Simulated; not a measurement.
# Co2, PBE: a self-consistent calculation at fixed positions

Program: an electronic-structure code (development build), plane waves with its own PAW datasets. The cell is a known structure type with other elements put in, at an estimated volume. It was generated, and needn't be a real material.

## Input

Lengths are in Å, energies in eV and positions fractional. Keys for the starting density, mixing and convergence are left out.

```yaml
crystal:
  lattice:
    - [-1.863087, 0.07947, 1.773687]
    - [1.834849, 0.067359, 1.745449]
    - [-0.012111, 3.685671, 0.146829]
  atoms:
    - { symbol: Co, position: [0.005703, 0.037993, 0.00031], spin: 2.49, spin_axis: [-0.10492, 0.62697, 0.77195] }
    - { symbol: Co, position: [0.496663, 0.502767, 0.48788], spin: 2.49, spin_axis: [-0.5504, 0.12649, -0.82526] }
kpoints:
  mp_grid: { grid: [7, 7, 5], shift: [0.5, 0.5, 0.5] }
magnetization:
  noncollinear: true
  spin_orbit: false
scf:
  occupations: { method: cold, width: 0.1059 }
hamiltonian:
  pseudopotentials: { kind: paw }
  xc: pbe
basis:
  ecutwfc: 420
```

## Result

The moments were held by a constraint that the input above leaves out: spin_locking {"lock_directions": true}.

- Free energy: -10251.6155 eV per cell, -5125.8078 eV per atom (its zero depends on the PAW datasets)
- Energy extrapolated to zero smearing: -10251.6155 eV per cell
- Valence electrons: 34
- k-points at the start of the run: 123
- Spin: spinor wavefunctions
- Total spin moment of the cell: about (-0.9, 1.1, -0.1) μB

Electrons near each atom are the smooth valence density's integral over a sphere (radii in Å: Co 1.39). The spheres may overlap, only waves up to 11 Å⁻¹ are summed, and the values aren't ionic charges. The spin moments are the program's own, under a smooth weight round each atom that overlaps its neighbours', so an atom can show some of a neighbour's spin and they needn't add up to the total.

| Atom | Electrons | Spin moment (x, y, z), μB |
|---|---|---|
| Co 1 | 16.79 | -0.15, 0.90, 1.11 |
| Co 2 | 16.79 | -0.79, 0.18, -1.19 |

Long-wave Fourier components of the smooth valence density, as its integral over the cell times exp(-iG·r), in electrons:

| h k l | d, Å | Re | Im |
|---|---|---|---|
| 0 0 1 | 3.676 | 0.04 | -1.08 |
| 1 0 0 | 2.565 | 0.00 | -0.65 |
| 0 1 0 | 2.526 | -0.32 | -2.50 |
| 1 0 1 | 2.169 | 20.3 | 0.60 |
| 0 1 1 | 2.138 | 19.8 | -1.81 |
| 1 0 -1 | 2.044 | 19.3 | -0.86 |
| 0 1 -1 | 2.031 | 19.0 | -3.16 |
| 1 -1 0 | 1.849 | 17.6 | 2.13 |
| 0 0 2 | 1.838 | 17.5 | 1.30 |
| 1 1 0 | 1.755 | 16.5 | -2.26 |
| 1 -1 1 | 1.655 | -0.11 | 0.68 |
| 1 -1 -1 | 1.648 | -0.16 | 1.90 |
| 1 1 1 | 1.637 | -0.27 | -2.77 |
| 1 0 2 | 1.541 | 0.10 | -1.55 |
